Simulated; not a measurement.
# Cl6Y2, PBE: a self-consistent calculation at fixed positions

Program: an electronic-structure code (development build), plane waves with its own PAW datasets. The cell is strained, with displaced atoms. It was generated, and needn't be a real material.

## Input

Lengths are in Å, energies in eV and positions fractional. Keys for the starting density, mixing and convergence are left out.

```yaml
crystal:
  lattice:
    - [3.453437, 5.927211, 0.041915]
    - [3.433002, -5.915368, -0.01932]
    - [2.277066, -0.026885, -5.95476]
  atoms:
    - { symbol: Cl, position: [0.226779, 0.206692, 0.748691] }
    - { symbol: Cl, position: [0.803143, 0.815062, 0.238846] }
    - { symbol: "Y", position: [0.163678, 0.833881, 0.000985] }
    - { symbol: "Y", position: [0.850057, 0.150816, 0.992753] }
    - { symbol: Cl, position: [0.407532, 0.051093, 0.247406] }
    - { symbol: Cl, position: [0.940824, 0.579145, 0.750942] }
    - { symbol: Cl, position: [0.576072, 0.941727, 0.738919] }
    - { symbol: Cl, position: [0.054842, 0.41443, 0.242265] }
kpoints:
  mp_grid: { grid: [3, 3, 3], shift: [0.5, 0.5, 0.5] }
magnetization:
  spin_polarized: false
scf:
  occupations: { method: fermi_dirac }
  lower_state_search: "off"
hamiltonian:
  pseudopotentials: { kind: paw }
  xc: pbe
basis:
  ecutwfc: 420
```

## Result

- Free energy: -14192.2608 eV per cell, -1774.0326 eV per atom (its zero depends on the PAW datasets)
- Energy extrapolated to zero smearing: -14192.2608 eV per cell
- Valence electrons: 64
- k-points at the start of the run: 14
- Spin: not polarised

Electrons near each atom are the smooth valence density's integral over a sphere (radii in Å: Cl 1.28, Y 1.40). The spheres may overlap, only waves up to 11 Å⁻¹ are summed, and the values aren't ionic charges.

| Atom | Electrons |
|---|---|
| Cl 1 | 6.28 |
| Cl 2 | 6.33 |
| Y 3 | 8.86 |
| Y 4 | 8.88 |
| Cl 5 | 6.23 |
| Cl 6 | 6.24 |
| Cl 7 | 6.23 |
| Cl 8 | 6.25 |

Long-wave Fourier components of the smooth valence density, as its integral over the cell times exp(-iG·r), in electrons:

| h k l | d, Å | Re | Im |
|---|---|---|---|
| 0 0 1 | 5.962 | 17.5 | 0.38 |
| 1 -1 0 | 5.921 | -10.2 | 0.11 |
| 1 0 0 | 5.674 | 12.8 | -1.07 |
| 0 1 0 | 5.641 | 13.7 | 0.20 |
| 0 1 1 | 4.950 | 9.48 | -0.23 |
| 1 0 1 | 4.936 | 10.0 | -1.40 |
| 1 -1 -1 | 4.223 | -5.94 | 0.73 |
| 1 -1 1 | 4.180 | -4.49 | 0.01 |
| 1 0 -1 | 3.596 | 6.79 | 0.67 |
| 0 1 -1 | 3.574 | 5.33 | 1.00 |
| 1 1 1 | 3.377 | 13.1 | -0.51 |
| 2 -1 0 | 3.376 | -11.6 | 1.52 |
| 1 -2 0 | 3.355 | -9.19 | 1.71 |
| 1 1 0 | 3.220 | -10.2 | 0.24 |

This state isn't known to be the ground state.
